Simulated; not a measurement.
# Ge2Lu2Pd2, r2SCAN with spin-orbit coupling: a self-consistent calculation at fixed positions

Program: an electronic-structure code (development build), plane waves with its own PAW datasets. The cell is a known structure type with other elements put in, then strained and with its atoms displaced. It was generated, and needn't be a real material.

## Input

Lengths are in Å, energies in eV and positions fractional. Keys for the starting density, mixing and convergence are left out.

```yaml
crystal:
  lattice:
    - [4.315272, 0.035145, 0.006216]
    - [-2.127199, 3.711038, -0.036409]
    - [0.010102, -0.062489, 6.921577]
  atoms:
    - { symbol: Ge, position: [0.328549, 0.655635, 0.28031] }
    - { symbol: Ge, position: [0.657757, 0.34051, 0.787728] }
    - { symbol: Lu, position: [0.971404, 0.991767, 0.996878] }
    - { symbol: Lu, position: [0.011757, 0.014845, 0.503701] }
    - { symbol: Pd, position: [0.336301, 0.670775, 0.689879] }
    - { symbol: Pd, position: [0.649222, 0.327574, 0.20778] }
kpoints:
  mp_grid: { grid: [5, 5, 3], shift: [0.5, 0.5, 0.0] }
magnetization:
  noncollinear: true
  spin_orbit: true
scf:
  occupations: { method: fermi_dirac, width: 0.0944 }
hamiltonian:
  pseudopotentials: { kind: paw_fr }
  xc: r2scan
basis:
  ecutwfc: 500
```

## Result

- Free energy: -52000.6604 eV per cell, -8666.7767 eV per atom (its zero depends on the PAW datasets)
- Energy extrapolated to zero smearing: -52000.6161 eV per cell
- Valence electrons: 114
- k-points at the start of the run: 38
- Spin: spinor wavefunctions, with every site's spin moment under 0.01 μB

Electrons near each atom are the smooth valence density's integral over a sphere (radii in Å: Ge 1.40, Lu 1.40, Pd 1.40). The spheres may overlap, only waves up to 11 Å⁻¹ are summed, and the values aren't ionic charges.

| Atom | Electrons |
|---|---|
| Ge 1 | 13.23 |
| Ge 2 | 13.21 |
| Lu 3 | 22.89 |
| Lu 4 | 22.93 |
| Pd 5 | 17.54 |
| Pd 6 | 17.53 |

Long-wave Fourier components of the smooth valence density, as its integral over the cell times exp(-iG·r), in electrons:

| h k l | d, Å | Re | Im |
|---|---|---|---|
| 0 0 1 | 6.921 | -1.18 | 0.27 |
| 1 0 0 | 3.761 | 12.0 | 0.86 |
| 0 1 0 | 3.728 | 13.6 | -1.01 |
| 1 -1 0 | 3.708 | 15.9 | 2.01 |
| 0 0 2 | 3.460 | -2.54 | -6.86 |
| 1 0 -1 | 3.314 | -2.74 | 13.7 |
| 0 1 -1 | 3.307 | 4.72 | -9.13 |
| 1 0 1 | 3.296 | 2.31 | 16.2 |
| 1 -1 1 | 3.285 | -2.34 | -8.16 |
| 0 1 1 | 3.258 | -3.63 | -6.80 |
| 1 -1 -1 | 3.253 | 3.63 | -9.58 |
| 0 1 -2 | 2.559 | 45.0 | -1.14 |
| 1 0 -2 | 2.555 | 50.1 | -1.18 |
| 1 -1 2 | 2.545 | 47.2 | 6.05 |

This state isn't known to be the ground state.
